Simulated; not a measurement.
# Ho2Cu2As4, r2SCAN: a self-consistent calculation at fixed positions

Program: an electronic-structure code (development build), plane waves with its own PAW datasets. The cell matches entry 1536168 of the Crystallography Open Database, at 1.024 times its volume per atom.

## Input

Lengths are in Å, energies in eV and positions fractional. Keys for the starting density, mixing and convergence are left out.

```yaml
crystal:
  lattice:
    - [3.89843453, 0.0, 0.0]
    - [0.0, 3.89843453, 0.0]
    - [0.0, 0.0, 9.88114068]
  atoms:
    - { symbol: Ho, position: [0.25, 0.25, 0.23713], spin: 4.0 }
    - { symbol: Ho, position: [0.75, 0.75, 0.76287], spin: 4.0 }
    - { symbol: Cu, position: [0.75, 0.25, 0.5], spin: 1.0 }
    - { symbol: Cu, position: [0.25, 0.75, 0.5], spin: 1.0 }
    - { symbol: As, position: [0.75, 0.25, 0.0] }
    - { symbol: As, position: [0.25, 0.75, 0.0] }
    - { symbol: As, position: [0.75, 0.75, 0.33768] }
    - { symbol: As, position: [0.25, 0.25, 0.66232] }
kpoints:
  mp_grid: { grid: [5, 5, 2], shift: [0.5, 0.5, 0.5] }
magnetization:
  spin_polarized: true
scf:
  occupations: { method: fermi_dirac, width: 0.0955 }
hamiltonian:
  pseudopotentials: { kind: paw }
  xc: r2scan
basis:
  ecutwfc: 500
```

## Result

- Free energy: -55392.0114 eV per cell, -6924.0014 eV per atom (its zero depends on the PAW datasets)
- Energy extrapolated to zero smearing: -55391.9599 eV per cell
- Valence electrons: 140
- k-points at the start of the run: 25 (the crystal's symmetry wasn't imposed)
- Spin: collinear
- Total spin moment of the cell: about 7.8 μB

Electrons near each atom are the smooth valence density's integral over a sphere (radii in Å: Ho 1.40, Cu 1.40, As 1.40). The spheres may overlap, only waves up to 11 Å⁻¹ are summed, and the values aren't ionic charges. The spin moments are the program's own, from other spheres that don't overlap.

| Atom | Electrons | Spin moment, μB |
|---|---|---|
| Ho 1 | 18.76 | 3.93 |
| Ho 2 | 18.76 | 3.93 |
| Cu 3 | 18.66 | -0.01 |
| Cu 4 | 18.66 | -0.01 |
| As 5 | 14.08 | -0.02 |
| As 6 | 14.08 | -0.02 |
| As 7 | 14.36 | -0.01 |
| As 8 | 14.36 | -0.01 |

Long-wave Fourier components of the smooth valence density, as the integral over the cell of the density times exp(-iG·r), in electrons:

| h k l | d, Å | Re | Im |
|---|---|---|---|
| 0 0 1 | 9.881 | -20.0 | 0.00 |
| 0 0 2 | 4.941 | 13.9 | 0.00 |
| 0 1 1 | 3.626 | -10.7 | 0.00 |
| 0 1 -1 | 3.626 | 10.7 | 0.00 |
| 1 0 1 | 3.626 | -10.7 | 0.00 |
| 1 0 -1 | 3.626 | 10.7 | 0.00 |
| 0 0 3 | 3.294 | 5.32 | 0.00 |
| 0 1 2 | 3.060 | -22.6 | 0.00 |
| 0 1 -2 | 3.060 | 22.6 | 0.00 |
| 1 0 2 | 3.060 | -22.6 | 0.00 |
| 1 0 -2 | 3.060 | 22.6 | 0.00 |
| 1 1 0 | 2.757 | 2.89 | 0.01 |
| 1 -1 0 | 2.757 | -2.88 | 0.00 |
| 1 1 1 | 2.655 | -1.31 | 0.00 |

This state isn't known to be the ground state. An open f shell has many self-consistent states, and a run often ends in a higher one.
